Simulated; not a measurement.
# Hg2Nd2Co2Se6, a composed functional: a self-consistent calculation at fixed positions

Program: an electronic-structure code (development build), plane waves with its own PAW datasets. The cell is a known structure type with other elements put in, at an estimated volume. It was generated, and needn't be a real material.

## Input

Lengths are in Å, energies in eV and positions fractional. Keys for the starting density, mixing and convergence are left out.

```yaml
crystal:
  lattice:
    - [3.981166, 0.0, 0.0]
    - [1.990583, -7.269485, 0.0]
    - [0.0, 0.0, -10.319313]
  atoms:
    - { symbol: Hg, position: [0.45548, 0.08904, 0.75] }
    - { symbol: Hg, position: [0.54452, 0.91096, 0.25] }
    - { symbol: Nd, position: [0.0, 0.0, 0.0] }
    - { symbol: Nd, position: [0.0, 0.0, 0.5] }
    - { symbol: Co, position: [0.7432, 0.5136, 0.75] }
    - { symbol: Co, position: [0.2568, 0.4864, 0.25] }
    - { symbol: Se, position: [0.37569, 0.24862, 0.95219] }
    - { symbol: Se, position: [0.62431, 0.75138, 0.45219] }
    - { symbol: Se, position: [0.62431, 0.75138, 0.04781] }
    - { symbol: Se, position: [0.37569, 0.24862, 0.54781] }
    - { symbol: Se, position: [0.06176, 0.87648, 0.75] }
    - { symbol: Se, position: [0.93824, 0.12352, 0.25] }
kpoints:
  mp_grid: { grid: [5, 3, 2], shift: [0.5, 0.0, 0.0] }
magnetization:
  spin_polarized: false
scf:
  occupations: { method: gaussian, width: 0.0492 }
  lower_state_search: "off"
hamiltonian:
  pseudopotentials: { kind: paw }
  xc: { exchange: { rpw86: 0.4, slater: 0.6 }, correlation: pbe }
basis:
  ecutwfc: 420
```

## Result

- Free energy: -84236.5786 eV per cell, -7019.7149 eV per atom (its zero depends on the PAW datasets)
- Energy extrapolated to zero smearing: -84236.5319 eV per cell
- Valence electrons: 198
- k-points at the start of the run: 16
- Spin: not polarised

Electrons near each atom are the smooth valence density's integral over a sphere (radii in Å: Hg 1.40, Nd 1.40, Co 1.39, Se 1.40). The spheres may overlap, only waves up to 11 Å⁻¹ are summed, and the values aren't ionic charges.

| Atom | Electrons |
|---|---|
| Hg 1 | 19.01 |
| Hg 2 | 19.01 |
| Nd 3 | 11.81 |
| Nd 4 | 11.81 |
| Co 5 | 15.72 |
| Co 6 | 15.72 |
| Se 7 | 15.16 |
| Se 8 | 15.16 |
| Se 9 | 15.16 |
| Se 10 | 15.16 |
| Se 11 | 15.23 |
| Se 12 | 15.23 |

Long-wave Fourier components of the smooth valence density, as its integral over the cell times exp(-iG·r), in electrons:

| h k l | d, Å | Re | Im |
|---|---|---|---|
| 0 1 0 | 7.269 | 44.7 | 0.00 |
| 0 1 1 | 5.943 | 12.8 | 0.00 |
| 0 1 -1 | 5.943 | -12.8 | 0.00 |
| 0 0 2 | 5.160 | -24.6 | 0.00 |
| 0 1 2 | 4.208 | 2.65 | 0.00 |
| 0 1 -2 | 4.208 | 2.65 | 0.00 |
| 1 0 0 | 3.840 | -24.8 | 0.00 |
| 1 1 0 | 3.840 | -24.8 | 0.00 |
| 0 2 0 | 3.635 | 7.54 | 0.00 |
| 1 0 1 | 3.599 | -0.08 | 0.00 |
| 1 0 -1 | 3.599 | 0.08 | 0.00 |
| 1 1 1 | 3.599 | 0.08 | 0.00 |
| 1 1 -1 | 3.599 | -0.08 | 0.00 |
| 0 2 1 | 3.428 | 5.93 | 0.00 |

This state isn't known to be the ground state.
